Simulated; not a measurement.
# O4Pa4, PBE: a self-consistent calculation at fixed positions

Program: an electronic-structure code (development build), plane waves with its own PAW datasets. The cell is strained, with displaced atoms. It was generated, and needn't be a real material.

## Input

Lengths are in Å, energies in eV and positions fractional. Keys for the starting density, mixing and convergence are left out.

```yaml
crystal:
  lattice:
    - [-4.926916, 0.051074, -0.042993]
    - [0.042993, 0.062964, 4.951303]
    - [2.43388, 5.097935, 2.560112]
  atoms:
    - { symbol: O, position: [0.986992, 0.978995, 0.036464] }
    - { symbol: O, position: [0.504174, 0.554514, 0.963845] }
    - { symbol: O, position: [0.813281, 0.722661, 0.537976] }
    - { symbol: O, position: [0.255917, 0.213919, 0.516615] }
    - { symbol: Pa, position: [0.778314, 0.326778, 0.501933] }
    - { symbol: Pa, position: [0.302212, 0.685003, 0.530808] }
    - { symbol: Pa, position: [0.013714, 0.449321, 0.004824] }
    - { symbol: Pa, position: [0.516127, 0.000448, 0.952115] }
kpoints:
  mp_grid: { grid: [4, 4, 4], shift: [0.5, 0.5, 0.5] }
magnetization:
  spin_polarized: false
scf:
  occupations: { method: fermi_dirac }
  lower_state_search: "off"
hamiltonian:
  pseudopotentials: { kind: paw }
  xc: pbe
basis:
  ecutwfc: 420
```

## Result

- Free energy: -56867.6701 eV per cell, -7108.4588 eV per atom (its zero depends on the PAW datasets)
- Energy extrapolated to zero smearing: -56867.4401 eV per cell
- Valence electrons: 76
- k-points at the start of the run: 32
- Spin: not polarised

Electrons near each atom are the smooth valence density's integral over a sphere (radii in Å: O 0.95, Pa 1.40). The spheres may overlap, only waves up to 11 Å⁻¹ are summed, and the values aren't ionic charges.

| Atom | Electrons |
|---|---|
| O 1 | 5.74 |
| O 2 | 5.77 |
| O 3 | 5.78 |
| O 4 | 5.75 |
| Pa 5 | 10.13 |
| Pa 6 | 10.04 |
| Pa 7 | 9.94 |
| Pa 8 | 10.13 |

Long-wave Fourier components of the smooth valence density, as the integral over the cell of the density times exp(-iG·r), in electrons:

| h k l | d, Å | Re | Im |
|---|---|---|---|
| 0 0 1 | 5.090 | -0.37 | 6.09 |
| 0 1 1 | 4.496 | 4.74 | -0.68 |
| 1 0 0 | 4.470 | 0.60 | 0.62 |
| 0 1 0 | 4.408 | -6.01 | 0.15 |
| 1 0 -1 | 4.398 | -0.85 | 5.65 |
| 1 -1 -1 | 3.523 | -0.06 | 6.98 |
| 1 1 0 | 3.461 | -1.31 | -4.48 |
| 1 1 1 | 2.906 | 0.05 | -0.74 |
| 1 -1 -2 | 2.901 | 0.80 | 4.98 |
| 1 -1 0 | 2.892 | 0.14 | 1.52 |
| 0 1 2 | 2.832 | -1.52 | -0.07 |
| 1 0 1 | 2.822 | -0.56 | -2.51 |
| 1 1 -1 | 2.820 | 0.29 | 2.71 |
| 1 0 -2 | 2.768 | 2.17 | 6.66 |

This state isn't known to be the ground state.
